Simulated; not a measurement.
# Co4Ho12, PBE: a self-consistent calculation at fixed positions

Program: an electronic-structure code (development build), plane waves with its own PAW datasets. The cell matches entry 1524134 of the Crystallography Open Database, at 0.986 times its volume per atom.

## Input

Lengths are in Å, energies in eV and positions fractional. Keys for the starting density, mixing and convergence are left out.

```yaml
crystal:
  lattice:
    - [6.887178, 0.0, 0.0]
    - [0.0, 9.248923, 0.0]
    - [0.0, 0.0, 6.183532]
  atoms:
    - { symbol: Co, position: [0.391, 0.25, 0.936] }
    - { symbol: Co, position: [0.109, 0.75, 0.436] }
    - { symbol: Co, position: [0.891, 0.25, 0.564] }
    - { symbol: Co, position: [0.609, 0.75, 0.064] }
    - { symbol: Ho, position: [0.18, 0.064, 0.68] }
    - { symbol: Ho, position: [0.32, 0.936, 0.18] }
    - { symbol: Ho, position: [0.68, 0.436, 0.82] }
    - { symbol: Ho, position: [0.82, 0.564, 0.32] }
    - { symbol: Ho, position: [0.82, 0.936, 0.32] }
    - { symbol: Ho, position: [0.68, 0.064, 0.82] }
    - { symbol: Ho, position: [0.32, 0.564, 0.18] }
    - { symbol: Ho, position: [0.18, 0.436, 0.68] }
    - { symbol: Ho, position: [0.033, 0.25, 0.135] }
    - { symbol: Ho, position: [0.467, 0.75, 0.635] }
    - { symbol: Ho, position: [0.533, 0.25, 0.365] }
    - { symbol: Ho, position: [0.967, 0.75, 0.865] }
kpoints:
  mp_grid: { grid: [3, 2, 3], shift: [0.5, 0.0, 0.5] }
magnetization:
  spin_polarized: false
scf:
  occupations: { method: fermi_dirac }
  lower_state_search: "off"
hamiltonian:
  pseudopotentials: { kind: paw }
  xc: pbe
basis:
  ecutwfc: 420
```

## Result

- Free energy: -156310.0373 eV per cell, -9769.3773 eV per atom (its zero depends on the PAW datasets)
- Energy extrapolated to zero smearing: -156306.0477 eV per cell
- Valence electrons: 320
- k-points at the start of the run: 8
- Spin: not polarised

Electrons near each atom are the smooth valence density's integral over a sphere (radii in Å: Co 1.39, Ho 1.40). The spheres may overlap, only waves up to 11 Å⁻¹ are summed, and the values aren't ionic charges.

| Atom | Electrons |
|---|---|
| Co 1 | 16.65 |
| Co 2 | 16.65 |
| Co 3 | 16.65 |
| Co 4 | 16.65 |
| Ho 5 | 19.03 |
| Ho 6 | 19.03 |
| Ho 7 | 19.03 |
| Ho 8 | 19.03 |
| Ho 9 | 19.03 |
| Ho 10 | 19.03 |
| Ho 11 | 19.03 |
| Ho 12 | 19.03 |
| Ho 13 | 18.99 |
| Ho 14 | 18.99 |
| Ho 15 | 18.99 |
| Ho 16 | 18.99 |

Long-wave Fourier components of the smooth valence density, as its integral over the cell times exp(-iG·r), in electrons:

| h k l | d, Å | Re | Im |
|---|---|---|---|
| 0 1 1 | 5.141 | 21.1 | 0.00 |
| 0 1 -1 | 5.141 | -21.1 | 0.00 |
| 0 2 0 | 4.625 | -33.5 | 0.00 |
| 1 0 1 | 4.601 | -23.2 | 0.00 |
| 1 0 -1 | 4.601 | -23.2 | 0.00 |
| 1 1 1 | 4.120 | -23.0 | 0.00 |
| 1 1 -1 | 4.120 | -23.0 | 0.00 |
| 1 -1 1 | 4.120 | 23.0 | 0.00 |
| 1 -1 -1 | 4.120 | 23.0 | 0.00 |
| 2 0 0 | 3.444 | -10.4 | 0.00 |
| 1 2 1 | 3.262 | -13.9 | 0.00 |
| 1 2 -1 | 3.262 | -13.9 | 0.00 |
| 1 -2 1 | 3.262 | -13.9 | 0.00 |
| 1 -2 -1 | 3.262 | -13.9 | 0.00 |

This state isn't known to be the ground state.
